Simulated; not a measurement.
# Y2F2O2, a composed functional: a self-consistent calculation at fixed positions

Program: an electronic-structure code (development build), plane waves with its own PAW datasets. The cell is strained, with displaced atoms. It was generated, and needn't be a real material.

## Input

Lengths are in Å, energies in eV and positions fractional. Keys for the starting density, mixing and convergence are left out.

```yaml
crystal:
  lattice:
    - [3.989823, -0.005256, -0.011264]
    - [-1.999464, 3.339745, 0.012329]
    - [-2.015108, 1.127824, 6.372675]
  atoms:
    - { symbol: "Y", position: [0.254106, 0.799825, 0.720959] }
    - { symbol: "Y", position: [0.749162, 0.22336, 0.288308] }
    - { symbol: F, position: [0.384844, 0.646903, 0.123638] }
    - { symbol: F, position: [0.618854, 0.36829, 0.896404] }
    - { symbol: O, position: [0.107469, 0.899017, 0.353742] }
    - { symbol: O, position: [0.878913, 0.108863, 0.643304] }
kpoints:
  mp_grid: { grid: [5, 6, 3], shift: [0.5, 0.5, 0.5] }
magnetization:
  spin_polarized: false
scf:
  occupations: { method: fermi_dirac, width: 0.0101 }
  lower_state_search: "off"
hamiltonian:
  pseudopotentials: { kind: paw }
  xc: { exchange: { rpbe: 0.16, rpw86: 0.84 }, correlation: lda }
basis:
  ecutwfc: 420
```

## Result

- Free energy: -10673.8187 eV per cell, -1778.9698 eV per atom (its zero depends on the PAW datasets)
- Energy extrapolated to zero smearing: -10673.8187 eV per cell
- Valence electrons: 48
- k-points at the start of the run: 45
- Spin: not polarised

Electrons near each atom are the smooth valence density's integral over a sphere (radii in Å: Y 1.40, F 0.96, O 0.95). The spheres may overlap, only waves up to 11 Å⁻¹ are summed, and the values aren't ionic charges.

| Atom | Electrons |
|---|---|
| Y 1 | 8.83 |
| Y 2 | 8.88 |
| F 3 | 6.76 |
| F 4 | 6.75 |
| O 5 | 5.77 |
| O 6 | 5.77 |

Long-wave Fourier components of the smooth valence density, as its integral over the cell times exp(-iG·r), in electrons:

| h k l | d, Å | Re | Im |
|---|---|---|---|
| 0 0 1 | 6.365 | -0.69 | -0.64 |
| 1 -1 -1 | 3.379 | -1.56 | -0.43 |
| 1 0 0 | 3.365 | -1.34 | 0.43 |
| 0 1 0 | 3.285 | 3.15 | -0.04 |
| 1 0 -1 | 3.223 | -11.9 | -0.27 |
| 1 -1 0 | 3.220 | -9.65 | -0.58 |
| 0 0 2 | 3.182 | -11.0 | 0.35 |
| 0 1 1 | 3.154 | -10.9 | 1.11 |
| 1 -1 -2 | 2.794 | -9.90 | -1.01 |
| 1 0 1 | 2.777 | -9.83 | -0.03 |
| 0 1 -1 | 2.730 | -10.3 | -0.25 |
| 1 0 -2 | 2.551 | 2.57 | 0.64 |
| 1 -1 1 | 2.542 | 2.67 | -0.59 |
| 0 1 2 | 2.518 | 1.79 | -1.31 |

This state isn't known to be the ground state.
